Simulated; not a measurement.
# Yb4Ge4Pt4, r2SCAN +U: a self-consistent calculation at fixed positions

Program: an electronic-structure code (development build), plane waves with its own PAW datasets. The cell is a known structure type with other elements put in, then strained and with its atoms displaced. It was generated, and needn't be a real material.

## Input

Lengths are in Å, energies in eV and positions fractional. Keys for the starting density, mixing and convergence are left out.

```yaml
crystal:
  lattice:
    - [6.781916, -0.023644, 0.009183]
    - [-0.014852, 4.246033, 0.004824]
    - [0.01036, 0.008664, 7.67119]
  atoms:
    - { symbol: Yb, position: [0.004215, 0.19947, 0.661271] }
    - { symbol: Yb, position: [0.486259, 0.712349, 0.173668] }
    - { symbol: Yb, position: [0.525741, 0.249803, 0.785042] }
    - { symbol: Yb, position: [0.969369, 0.72037, 0.282406] }
    - { symbol: Ge, position: [0.246893, 0.259156, 0.11095] }
    - { symbol: Ge, position: [0.22654, 0.697676, 0.626104] }
    - { symbol: Ge, position: [0.65098, 0.240058, 0.374259] }
    - { symbol: Ge, position: [0.812216, 0.813209, 0.910191] }
    - { symbol: Pt, position: [0.334277, 0.286212, 0.397253] }
    - { symbol: Pt, position: [0.10976, 0.744306, 0.974604] }
    - { symbol: Pt, position: [0.811717, 0.283977, 0.051751] }
    - { symbol: Pt, position: [0.668563, 0.769956, 0.580419] }
kpoints:
  mp_grid: { grid: [3, 4, 3], shift: [0.5, 0.5, 0.5] }
magnetization:
  spin_polarized: false
scf:
  occupations: { method: fermi_dirac, width: 0.0105 }
hamiltonian:
  pseudopotentials: { kind: paw }
  xc: r2scan
  hubbard:
    projectors: all-electron-ortho-atomic
    sites: [{ species: Yb, l: f, u: 7.66, j: 0.78 }]
basis:
  ecutwfc: 500
```

## Result

- Free energy: -122586.5633 eV per cell, -10215.5469 eV per atom (its zero depends on the PAW datasets)
- Energy extrapolated to zero smearing: -122586.5633 eV per cell
- Valence electrons: 224
- k-points at the start of the run: 18
- Spin: not polarised

Electrons near each atom are the smooth valence density's integral over a sphere (radii in Å: Yb 1.40, Ge 1.40, Pt 1.40). The spheres may overlap, only waves up to 11 Å⁻¹ are summed, and the values aren't ionic charges.

| Atom | Electrons |
|---|---|
| Yb 1 | 22.35 |
| Yb 2 | 22.43 |
| Yb 3 | 22.29 |
| Yb 4 | 22.40 |
| Ge 5 | 13.47 |
| Ge 6 | 13.08 |
| Ge 7 | 13.55 |
| Ge 8 | 14.03 |
| Pt 9 | 17.48 |
| Pt 10 | 17.52 |
| Pt 11 | 17.30 |
| Pt 12 | 17.11 |

Eigenvalues of the Hubbard occupation matrices (for one spin):

- Yb 1 4f: 0.99 0.99 0.99 0.99 0.99 1.00 1.00
- Yb 2 4f: 0.98 0.99 0.99 0.99 0.99 1.00 1.00
- Yb 3 4f: 0.99 0.99 0.99 0.99 1.00 1.00 1.00
- Yb 4 4f: 0.99 0.99 0.99 0.99 1.00 1.00 1.00

Long-wave Fourier components of the smooth valence density, as its integral over the cell times exp(-iG·r), in electrons:

| h k l | d, Å | Re | Im |
|---|---|---|---|
| 0 0 1 | 7.671 | 5.84 | -6.92 |
| 1 0 0 | 6.782 | 1.98 | 6.87 |
| 1 0 1 | 5.088 | 1.14 | 9.37 |
| 1 0 -1 | 5.074 | 15.0 | -1.99 |
| 0 1 0 | 4.246 | -6.13 | -0.70 |
| 0 0 2 | 3.836 | -13.3 | -20.2 |
| 0 1 1 | 3.719 | 18.1 | 25.1 |
| 0 1 -1 | 3.711 | -21.1 | -5.27 |
| 1 -1 0 | 3.610 | 9.20 | -7.49 |
| 1 1 0 | 3.587 | 4.00 | 26.7 |
| 2 0 0 | 3.391 | 18.8 | -6.04 |
| 1 0 2 | 3.342 | -2.07 | -4.81 |
| 1 0 -2 | 3.335 | 25.1 | 8.93 |
| 1 -1 -1 | 3.267 | -1.94 | -5.89 |

This state isn't known to be the ground state.
